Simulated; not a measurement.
# NbF6Li2SnMn3N, LDA: a self-consistent calculation at fixed positions

Program: an electronic-structure code (development build), plane waves with its own PAW datasets. The cell is a stack of two films. It was generated, and needn't be a real material.

## Input

Lengths are in Å, energies in eV and positions fractional. Keys for the starting density, mixing and convergence are left out.

```yaml
crystal:
  lattice:
    - [4.283317, -0.109492, 0.006923]
    - [-0.11386, 4.534402, -0.003443]
    - [0.013904, -0.006649, 8.880758]
  atoms:
    - { symbol: Nb, position: [0.901222, 0.676228, 0.28826], spin: 1.0 }
    - { symbol: F, position: [0.164148, 0.872558, 0.103035] }
    - { symbol: F, position: [0.182456, 0.867295, 0.467324] }
    - { symbol: F, position: [0.183879, 0.353027, 0.27516] }
    - { symbol: F, position: [0.652479, 0.541551, 0.097682] }
    - { symbol: F, position: [0.687165, 0.566284, 0.482654] }
    - { symbol: F, position: [0.639262, 0.044814, 0.272332] }
    - { symbol: Li, position: [0.409254, 0.218009, 0.485473] }
    - { symbol: Li, position: [0.401337, 0.205913, 0.091736] }
    - { symbol: Sn, position: [0.134091, 0.875707, 0.678201] }
    - { symbol: Mn, position: [0.634332, 0.354899, 0.674363], spin: 4.5 }
    - { symbol: Mn, position: [0.094474, 0.349991, 0.885046], spin: 4.5 }
    - { symbol: Mn, position: [0.6442, 0.855172, 0.876465], spin: 4.5 }
    - { symbol: "N", position: [0.604096, 0.340005, 0.886136] }
kpoints:
  mp_grid: { grid: [4, 4, 2], shift: [0.0, 0.5, 0.0] }
magnetization:
  spin_polarized: true
scf:
  occupations: { method: fermi_dirac }
hamiltonian:
  pseudopotentials: { kind: paw }
  xc: lda
basis:
  ecutwfc: 420
```

## Result

- Free energy: -27386.6204 eV per cell, -1956.1872 eV per atom (its zero depends on the PAW datasets)
- Energy extrapolated to zero smearing: -27386.4955 eV per cell
- Valence electrons: 125
- k-points at the start of the run: 16
- Spin: collinear
- Total spin moment of the cell: about 5.9 μB

Electrons near each atom are the smooth valence density's integral over a sphere (radii in Å: Nb 1.40, F 0.96, Li 1.40, Sn 1.40, Mn 1.40, N 1.02). The spheres may overlap, only waves up to 11 Å⁻¹ are summed, and the values aren't ionic charges. The spin moments are the program's own, from other spheres that don't overlap.

| Atom | Electrons | Spin moment, μB |
|---|---|---|
| Nb 1 | 11.55 | 0.67 |
| F 2 | 6.68 | 0.03 |
| F 3 | 6.82 | 0.02 |
| F 4 | 6.72 | 0.02 |
| F 5 | 6.71 | 0.04 |
| F 6 | 6.76 | 0.00 |
| F 7 | 6.69 | 0.01 |
| Li 8 | 3.90 | -0.01 |
| Li 9 | 4.26 | 0.01 |
| Sn 10 | 12.63 | 0.00 |
| Mn 11 | 14.81 | -2.47 |
| Mn 12 | 14.26 | 3.17 |
| Mn 13 | 14.14 | 3.33 |
| N 14 | 4.82 | -0.03 |

Long-wave Fourier components of the smooth valence density, as its integral over the cell times exp(-iG·r), in electrons:

| h k l | d, Å | Re | Im |
|---|---|---|---|
| 0 0 1 | 8.881 | 4.69 | 10.1 |
| 0 1 0 | 4.530 | -5.91 | 4.15 |
| 0 0 2 | 4.440 | -13.2 | 8.55 |
| 1 0 0 | 4.279 | -0.12 | 8.34 |
| 0 1 -1 | 4.038 | -9.16 | -5.11 |
| 0 1 1 | 4.033 | 7.95 | -3.57 |
| 1 0 1 | 3.860 | -3.77 | -4.39 |
| 1 0 -1 | 3.850 | 1.64 | 7.48 |
| 1 -1 0 | 3.192 | 4.70 | -22.2 |
| 0 1 -2 | 3.173 | -3.21 | 5.58 |
| 0 1 2 | 3.169 | -0.25 | 4.23 |
| 1 0 2 | 3.086 | -9.64 | 0.30 |
| 1 0 -2 | 3.076 | -0.25 | -9.77 |
| 1 1 0 | 3.035 | -2.34 | -3.77 |

This state isn't known to be the ground state.
